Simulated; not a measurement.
# Rb4S6B2, PBE: a self-consistent calculation at fixed positions

Program: an electronic-structure code (development build), plane waves with its own PAW datasets. The cell is a known structure type with other elements put in, then strained and with its atoms displaced. It was generated, and needn't be a real material.

## Input

Lengths are in Å, energies in eV and positions fractional. Keys for the starting density, mixing and convergence are left out.

```yaml
crystal:
  lattice:
    - [-0.059917, 6.846456, 0.025952]
    - [6.730361, -3.480972, -0.055239]
    - [-1.123142, 3.403617, -8.029424]
  atoms:
    - { symbol: Rb, position: [0.562876, 0.783477, 0.640912] }
    - { symbol: Rb, position: [0.422874, 0.194472, 0.356637] }
    - { symbol: Rb, position: [0.812318, 0.42058, 0.810417] }
    - { symbol: Rb, position: [0.189112, 0.585249, 0.189376] }
    - { symbol: S, position: [0.108098, 0.829944, 0.616782] }
    - { symbol: S, position: [0.867085, 0.156256, 0.395886] }
    - { symbol: S, position: [0.289261, 0.35972, 0.783298] }
    - { symbol: S, position: [0.704531, 0.629095, 0.214594] }
    - { symbol: S, position: [0.224747, 0.988817, 0.00549] }
    - { symbol: S, position: [0.779769, 0.012313, 0.006998] }
    - { symbol: B, position: [0.106188, 0.054143, 0.833969] }
    - { symbol: B, position: [0.875061, 0.949628, 0.196084] }
kpoints:
  mp_grid: { grid: [3, 3, 3], shift: [0.0, 0.0, 0.0] }
magnetization:
  spin_polarized: false
scf:
  occupations: { method: fermi_dirac }
  lower_state_search: "off"
hamiltonian:
  pseudopotentials: { kind: paw }
  xc: pbe
basis:
  ecutwfc: 420
```

## Result

- Free energy: -18800.3458 eV per cell, -1566.6955 eV per atom (its zero depends on the PAW datasets)
- Energy extrapolated to zero smearing: -18800.1455 eV per cell
- Valence electrons: 78
- k-points at the start of the run: 14
- Spin: not polarised

Electrons near each atom are the smooth valence density's integral over a sphere (radii in Å: Rb 1.40, S 1.32, B 1.15). The spheres may overlap, only waves up to 11 Å⁻¹ are summed, and the values aren't ionic charges.

| Atom | Electrons |
|---|---|
| Rb 1 | 7.46 |
| Rb 2 | 7.46 |
| Rb 3 | 7.45 |
| Rb 4 | 7.44 |
| S 5 | 5.16 |
| S 6 | 5.26 |
| S 7 | 5.19 |
| S 8 | 5.17 |
| S 9 | 5.14 |
| S 10 | 5.20 |
| B 11 | 2.44 |
| B 12 | 2.44 |

Long-wave Fourier components of the smooth valence density, as its integral over the cell times exp(-iG·r), in electrons:

| h k l | d, Å | Re | Im |
|---|---|---|---|
| 0 0 1 | 8.049 | 2.93 | -0.34 |
| 0 1 0 | 6.644 | 4.60 | 0.42 |
| 1 -1 1 | 5.833 | 1.64 | 0.10 |
| 1 0 0 | 5.780 | 2.33 | 0.09 |
| 1 -1 0 | 5.632 | 3.29 | -0.15 |
| 1 0 1 | 5.539 | 6.68 | 0.14 |
| 0 1 -1 | 5.481 | 0.05 | 0.93 |
| 0 1 1 | 4.828 | -1.74 | -1.43 |
| 1 -1 2 | 4.148 | 5.80 | 0.50 |
| 1 0 -1 | 4.148 | 6.07 | -0.85 |
| 0 0 2 | 4.024 | -10.7 | -0.42 |
| 1 -1 -1 | 3.936 | -0.24 | -0.69 |
| 1 0 2 | 3.889 | -1.31 | 0.46 |
| 1 -2 1 | 3.740 | -0.78 | 0.55 |

This state isn't known to be the ground state.
